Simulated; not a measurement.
# Hf2Zn4, PBE: a self-consistent calculation at fixed positions

Program: an electronic-structure code (development build), plane waves with its own PAW datasets. The cell matches entry 7221109 of the Crystallography Open Database, at 0.989 times its volume per atom.

## Input

Lengths are in Å, energies in eV and positions fractional. Keys for the starting density, mixing and convergence are left out.

```yaml
crystal:
  lattice:
    - [0.0, 3.64618, 3.64618]
    - [3.64618, 0.0, 3.64618]
    - [3.64618, 3.64618, 0.0]
  atoms:
    - { symbol: Hf, position: [0.0, 0.0, 0.0] }
    - { symbol: Hf, position: [0.25, 0.25, 0.25] }
    - { symbol: Zn, position: [0.625, 0.625, 0.625] }
    - { symbol: Zn, position: [0.125, 0.625, 0.625] }
    - { symbol: Zn, position: [0.625, 0.625, 0.125] }
    - { symbol: Zn, position: [0.625, 0.125, 0.625] }
kpoints:
  mp_grid: { grid: [4, 4, 4], shift: [0.0, 0.0, 0.0] }
magnetization:
  spin_polarized: false
scf:
  occupations: { method: fermi_dirac }
  lower_state_search: "off"
hamiltonian:
  pseudopotentials: { kind: paw }
  xc: pbe
basis:
  ecutwfc: 420
```

## Result

- Free energy: -44720.1324 eV per cell, -7453.3554 eV per atom (its zero depends on the PAW datasets)
- Energy extrapolated to zero smearing: -44720.0258 eV per cell
- Valence electrons: 100
- k-points at the start of the run: 8
- Spin: not polarised

Electrons near each atom are the smooth valence density's integral over a sphere (radii in Å: Hf 1.40, Zn 1.40). The spheres may overlap, only waves up to 11 Å⁻¹ are summed, and the values aren't ionic charges.

| Atom | Electrons |
|---|---|
| Hf 1 | 23.97 |
| Hf 2 | 23.97 |
| Zn 3 | 11.60 |
| Zn 4 | 11.60 |
| Zn 5 | 11.60 |
| Zn 6 | 11.60 |

Long-wave Fourier components of the smooth valence density, as its integral over the cell times exp(-iG·r), in electrons:

| h k l | d, Å | Re | Im |
|---|---|---|---|
| 0 0 1 | 4.210 | 6.85 | -6.85 |
| 0 1 0 | 4.210 | 6.85 | -6.85 |
| 1 0 0 | 4.210 | 6.85 | -6.85 |
| 1 1 1 | 4.210 | 6.85 | 6.85 |
| 0 1 -1 | 2.578 | 30.9 | 0.00 |
| 1 0 -1 | 2.578 | 30.9 | 0.00 |
| 1 1 2 | 2.578 | 30.9 | 0.00 |
| 1 2 1 | 2.578 | 30.9 | 0.00 |
| 1 -1 0 | 2.578 | 30.9 | 0.00 |
| 2 1 1 | 2.578 | 30.9 | 0.00 |
| 0 1 2 | 2.199 | 23.1 | 23.1 |
| 0 2 1 | 2.199 | 23.1 | 23.1 |
| 1 0 2 | 2.199 | 23.1 | 23.1 |
| 1 1 -1 | 2.199 | 23.1 | -23.1 |

This state isn't known to be the ground state.
